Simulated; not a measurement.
# Se6PdTa2, r2SCAN: a self-consistent calculation at fixed positions

Program: an electronic-structure code (development build), plane waves with its own PAW datasets. The cell is a known structure type with other elements put in, then strained and with its atoms displaced. It was generated, and needn't be a real material.

## Input

Lengths are in Å, energies in eV and positions fractional. Keys for the starting density, mixing and convergence are left out.

```yaml
crystal:
  lattice:
    - [-0.021781, 3.371236, -0.065152]
    - [6.317547, -1.72485, 0.123423]
    - [-1.832276, 1.875019, -9.312631]
  atoms:
    - { symbol: Se, position: [0.013219, 0.7389, 0.752828] }
    - { symbol: Se, position: [0.948335, 0.194075, 0.248984] }
    - { symbol: Pd, position: [0.994875, 0.969198, 0.013657] }
    - { symbol: Se, position: [0.840018, 0.729267, 0.132714] }
    - { symbol: Se, position: [0.18984, 0.329217, 0.885897] }
    - { symbol: Ta, position: [0.335864, 0.923228, 0.283212] }
    - { symbol: Ta, position: [0.701601, 0.093932, 0.708325] }
    - { symbol: Se, position: [0.334073, 0.244786, 0.546318] }
    - { symbol: Se, position: [0.606118, 0.795063, 0.470542] }
kpoints:
  mp_grid: { grid: [6, 3, 2], shift: [0.5, 0.0, 0.0] }
magnetization:
  spin_polarized: false
scf:
  occupations: { method: fermi_dirac }
  lower_state_search: "off"
hamiltonian:
  pseudopotentials: { kind: paw }
  xc: r2scan
basis:
  ecutwfc: 500
```

## Result

- Free energy: -59746.9786 eV per cell, -6638.5532 eV per atom (its zero depends on the PAW datasets)
- Energy extrapolated to zero smearing: -59746.9532 eV per cell
- Valence electrons: 140
- k-points at the start of the run: 18
- Spin: not polarised

Electrons near each atom are the smooth valence density's integral over a sphere (radii in Å: Se 1.40, Pd 1.40, Ta 1.40). The spheres may overlap, only waves up to 11 Å⁻¹ are summed, and the values aren't ionic charges.

| Atom | Electrons |
|---|---|
| Se 1 | 14.91 |
| Se 2 | 15.39 |
| Pd 3 | 17.71 |
| Se 4 | 15.93 |
| Se 5 | 15.09 |
| Ta 6 | 11.57 |
| Ta 7 | 11.08 |
| Se 8 | 15.17 |
| Se 9 | 15.17 |

Long-wave Fourier components of the smooth valence density, as the integral over the cell of the density times exp(-iG·r), in electrons:

| h k l | d, Å | Re | Im |
|---|---|---|---|
| 0 0 1 | 9.248 | 3.96 | -1.31 |
| 0 1 0 | 6.171 | 33.9 | 4.03 |
| 0 1 -1 | 5.706 | -7.72 | 15.5 |
| 0 1 1 | 4.704 | 8.10 | -7.33 |
| 0 0 2 | 4.624 | -4.66 | -5.67 |
| 0 1 -2 | 4.132 | -8.33 | 6.74 |
| 0 1 2 | 3.381 | 7.97 | -5.32 |
| 1 -1 1 | 3.256 | 19.8 | -7.52 |
| 1 0 0 | 3.207 | 24.1 | -0.01 |
| 1 0 1 | 3.188 | 45.5 | 0.18 |
| 1 -1 0 | 3.156 | 28.9 | 4.78 |
| 0 2 -1 | 3.127 | 17.9 | 7.34 |
| 0 2 0 | 3.086 | -39.1 | 6.89 |
| 0 0 3 | 3.083 | -12.2 | 3.04 |

This state isn't known to be the ground state.
